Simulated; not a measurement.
# Ca2Sb4O12, r2SCAN: a self-consistent calculation at fixed positions

Program: an electronic-structure code (development build), plane waves with its own PAW datasets. The cell is strained, with displaced atoms. It was generated, and needn't be a real material.

## Input

Lengths are in Å, energies in eV and positions fractional. Keys for the starting density, mixing and convergence are left out.

```yaml
crystal:
  lattice:
    - [5.026246, -0.08654, -0.01148]
    - [-2.599071, 4.5005, 4.823477]
    - [2.577067, -4.49261, 4.804867]
  atoms:
    - { symbol: Ca, position: [0.012118, 0.983358, 0.010353] }
    - { symbol: Ca, position: [0.968702, 0.501724, 0.499657] }
    - { symbol: Sb, position: [0.310837, 0.083733, 0.41032] }
    - { symbol: Sb, position: [0.329873, 0.579484, 0.902004] }
    - { symbol: Sb, position: [0.612843, 0.412882, 0.11333] }
    - { symbol: Sb, position: [0.669833, 0.907678, 0.568469] }
    - { symbol: O, position: [0.419426, 0.176698, 0.119153] }
    - { symbol: O, position: [0.406856, 0.663092, 0.602335] }
    - { symbol: O, position: [0.026984, 0.816059, 0.425647] }
    - { symbol: O, position: [0.01453, 0.314594, 0.942982] }
    - { symbol: O, position: [0.656588, 0.962064, 0.343942] }
    - { symbol: O, position: [0.591281, 0.463948, 0.836892] }
    - { symbol: O, position: [0.949247, 0.679149, 0.063511] }
    - { symbol: O, position: [0.991917, 0.205695, 0.50866] }
    - { symbol: O, position: [0.626849, 0.37341, 0.381069] }
    - { symbol: O, position: [0.615484, 0.821996, 0.863083] }
    - { symbol: O, position: [0.37369, 0.553743, 0.192783] }
    - { symbol: O, position: [0.323249, 0.066315, 0.68585] }
kpoints:
  mp_grid: { grid: [4, 3, 3], shift: [0.5, 0.5, 0.0] }
magnetization:
  spin_polarized: false
scf:
  occupations: { method: methfessel_paxton, width: 0.2868 }
  lower_state_search: "off"
hamiltonian:
  pseudopotentials: { kind: paw }
  xc: r2scan
basis:
  ecutwfc: 500
```

## Result

- Free energy: -36456.8961 eV per cell, -2025.3831 eV per atom (its zero depends on the PAW datasets)
- Energy extrapolated to zero smearing: -36456.8961 eV per cell
- Valence electrons: 152
- k-points at the start of the run: 18
- Spin: not polarised

Electrons near each atom are the smooth valence density's integral over a sphere (radii in Å: Ca 1.40, Sb 1.40, O 0.95). The spheres may overlap, only waves up to 11 Å⁻¹ are summed, and the values aren't ionic charges.

| Atom | Electrons |
|---|---|
| Ca 1 | 8.68 |
| Ca 2 | 8.82 |
| Sb 3 | 14.03 |
| Sb 4 | 14.89 |
| Sb 5 | 15.47 |
| Sb 6 | 14.93 |
| O 7 | 6.18 |
| O 8 | 5.99 |
| O 9 | 5.86 |
| O 10 | 5.76 |
| O 11 | 6.02 |
| O 12 | 6.03 |
| O 13 | 5.81 |
| O 14 | 5.79 |
| O 15 | 5.86 |
| O 16 | 5.94 |
| O 17 | 5.95 |
| O 18 | 5.73 |

Long-wave Fourier components of the smooth valence density, as the integral over the cell of the density times exp(-iG·r), in electrons:

| h k l | d, Å | Re | Im |
|---|---|---|---|
| 0 1 0 | 6.542 | -3.56 | 1.09 |
| 0 0 1 | 6.532 | -3.78 | -5.43 |
| 0 1 1 | 4.814 | -39.6 | -0.95 |
| 1 -1 0 | 4.462 | 11.5 | -1.82 |
| 0 1 -1 | 4.451 | -13.1 | -0.30 |
| 1 0 1 | 4.446 | -0.14 | -3.71 |
| 1 -1 1 | 4.441 | -12.1 | -2.83 |
| 1 0 0 | 4.313 | -18.1 | -1.02 |
| 1 -2 0 | 3.272 | 29.1 | -1.08 |
| 0 2 0 | 3.271 | 23.2 | 1.04 |
| 0 0 2 | 3.266 | 31.3 | 5.43 |
| 1 0 2 | 3.256 | 31.6 | 6.87 |
| 1 -1 -1 | 3.217 | 35.8 | -1.49 |
| 1 1 1 | 3.207 | 33.3 | 3.03 |

This state isn't known to be the ground state.
